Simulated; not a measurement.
# Fe2As2Mn2, r2SCAN: a self-consistent calculation at fixed positions

Program: an electronic-structure code (development build), plane waves with its own PAW datasets. The cell is strained, with displaced atoms. It was generated, and needn't be a real material.

## Input

Lengths are in Å, energies in eV and positions fractional. Keys for the starting density, mixing and convergence are left out.

```yaml
crystal:
  lattice:
    - [3.738881, 0.010379, 0.044767]
    - [0.010379, 3.583777, -0.043625]
    - [0.0717, -0.069871, 6.017181]
  atoms:
    - { symbol: Fe, position: [0.000935, 0.975956, 0.006391], spin: 4.0 }
    - { symbol: Fe, position: [0.534066, 0.485372, 0.994839], spin: 4.0 }
    - { symbol: As, position: [0.013709, 0.490418, 0.736334] }
    - { symbol: As, position: [0.499013, 0.019537, 0.25434] }
    - { symbol: Mn, position: [0.026607, 0.494759, 0.32169], spin: 4.5 }
    - { symbol: Mn, position: [0.506167, 0.99148, 0.683158], spin: 4.5 }
kpoints:
  mp_grid: { grid: [5, 5, 3], shift: [0.0, 0.0, 0.5] }
magnetization:
  spin_polarized: true
scf:
  occupations: { method: fermi_dirac }
hamiltonian:
  pseudopotentials: { kind: paw }
  xc: r2scan
basis:
  ecutwfc: 500
```

## Result

- Free energy: -26510.0501 eV per cell, -4418.3417 eV per atom (its zero depends on the PAW datasets)
- Energy extrapolated to zero smearing: -26510.0147 eV per cell
- Valence electrons: 92
- k-points at the start of the run: 38
- Spin: collinear
- Total spin moment of the cell: about 3.7 μB

Electrons near each atom are the smooth valence density's integral over a sphere (radii in Å: Fe 1.40, As 1.40, Mn 1.40). The spheres may overlap, only waves up to 11 Å⁻¹ are summed, and the values aren't ionic charges. The spin moments are the program's own, from other spheres that don't overlap.

| Atom | Electrons | Spin moment, μB |
|---|---|---|
| Fe 1 | 16.25 | -2.11 |
| Fe 2 | 16.27 | -2.09 |
| As 3 | 14.67 | -0.01 |
| As 4 | 14.70 | 0.00 |
| Mn 5 | 14.41 | 3.76 |
| Mn 6 | 14.39 | 3.82 |

Long-wave Fourier components of the smooth valence density, as the integral over the cell of the density times exp(-iG·r), in electrons:

| h k l | d, Å | Re | Im |
|---|---|---|---|
| 0 0 1 | 6.015 | 16.3 | 0.01 |
| 1 0 0 | 3.738 | 0.10 | 0.10 |
| 0 1 0 | 3.583 | -0.17 | -1.08 |
| 1 0 1 | 3.209 | -1.84 | 3.87 |
| 1 0 -1 | 3.141 | 0.67 | 2.49 |
| 0 1 -1 | 3.111 | 2.19 | 2.87 |
| 0 1 1 | 3.046 | -0.55 | -1.40 |
| 0 0 2 | 3.007 | -10.6 | -0.94 |
| 1 1 0 | 2.595 | -16.1 | 2.67 |
| 1 -1 0 | 2.579 | -16.2 | -1.92 |
| 1 -1 1 | 2.400 | 26.1 | -6.00 |
| 1 1 -1 | 2.383 | 25.8 | 0.01 |
| 1 1 1 | 2.382 | 29.9 | -0.55 |
| 1 0 2 | 2.371 | 1.98 | 13.5 |

This state isn't known to be the ground state.
